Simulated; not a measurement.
# Pb2Ni3S2, a composed functional: a self-consistent calculation at fixed positions

Program: an electronic-structure code (development build), plane waves with its own PAW datasets. The cell is strained, with displaced atoms. It was generated, and needn't be a real material.

## Input

Lengths are in Å, energies in eV and positions fractional. Keys for the starting density, mixing and convergence are left out.

```yaml
crystal:
  lattice:
    - [2.840772, -1.643142, -4.617672]
    - [-0.00386, 3.254763, -4.608887]
    - [2.838539, 1.637397, 4.618336]
  atoms:
    - { symbol: Pb, position: [0.993143, 0.991571, 0.991925] }
    - { symbol: Pb, position: [0.48176, 0.515252, 0.491039] }
    - { symbol: Ni, position: [0.513809, 0.007631, 0.536738] }
    - { symbol: Ni, position: [0.031798, 0.471862, 0.504582] }
    - { symbol: Ni, position: [0.976794, 0.993023, 0.451432] }
    - { symbol: S, position: [0.336573, 0.267021, 0.864594] }
    - { symbol: S, position: [0.699353, 0.741216, 0.15714] }
kpoints:
  mp_grid: { grid: [4, 4, 4], shift: [0.5, 0.5, 0.5] }
magnetization:
  spin_polarized: false
scf:
  occupations: { method: fermi_dirac }
  lower_state_search: "off"
hamiltonian:
  pseudopotentials: { kind: paw }
  xc: { exchange: { rpw86: 0.86, b88: 0.14 }, correlation: pbesol }
basis:
  ecutwfc: 420
```

## Result

- Free energy: -43447.0762 eV per cell, -6206.7252 eV per atom (its zero depends on the PAW datasets)
- Energy extrapolated to zero smearing: -43447.0153 eV per cell
- Valence electrons: 94
- k-points at the start of the run: 32
- Spin: not polarised

Electrons near each atom are the smooth valence density's integral over a sphere (radii in Å: Pb 1.40, Ni 1.38, S 1.32). The spheres may overlap, only waves up to 11 Å⁻¹ are summed, and the values aren't ionic charges.

| Atom | Electrons |
|---|---|
| Pb 1 | 12.03 |
| Pb 2 | 12.00 |
| Ni 3 | 17.93 |
| Ni 4 | 17.59 |
| Ni 5 | 17.71 |
| S 6 | 5.49 |
| S 7 | 5.43 |

Long-wave Fourier components of the smooth valence density, as its integral over the cell times exp(-iG·r), in electrons:

| h k l | d, Å | Re | Im |
|---|---|---|---|
| 1 0 0 | 4.636 | 12.0 | 0.20 |
| 0 0 1 | 4.629 | -41.2 | -1.10 |
| 1 1 -1 | 4.615 | 14.7 | 4.38 |
| 0 1 0 | 4.610 | 15.4 | -1.30 |
| 0 1 -1 | 4.005 | -2.24 | 2.60 |
| 1 0 -1 | 4.004 | -3.36 | 8.03 |
| 1 1 0 | 4.000 | -2.94 | 7.28 |
| 1 0 1 | 2.840 | 3.86 | -5.54 |
| 2 1 -1 | 2.833 | 4.86 | -2.78 |
| 1 -1 0 | 2.832 | 5.86 | 7.74 |
| 1 1 -2 | 2.831 | 3.58 | -10.9 |
| 0 1 1 | 2.827 | 5.35 | 1.15 |
| 1 2 -1 | 2.821 | 5.50 | -1.51 |
| 1 -1 1 | 2.420 | 14.6 | -14.6 |

This state isn't known to be the ground state.
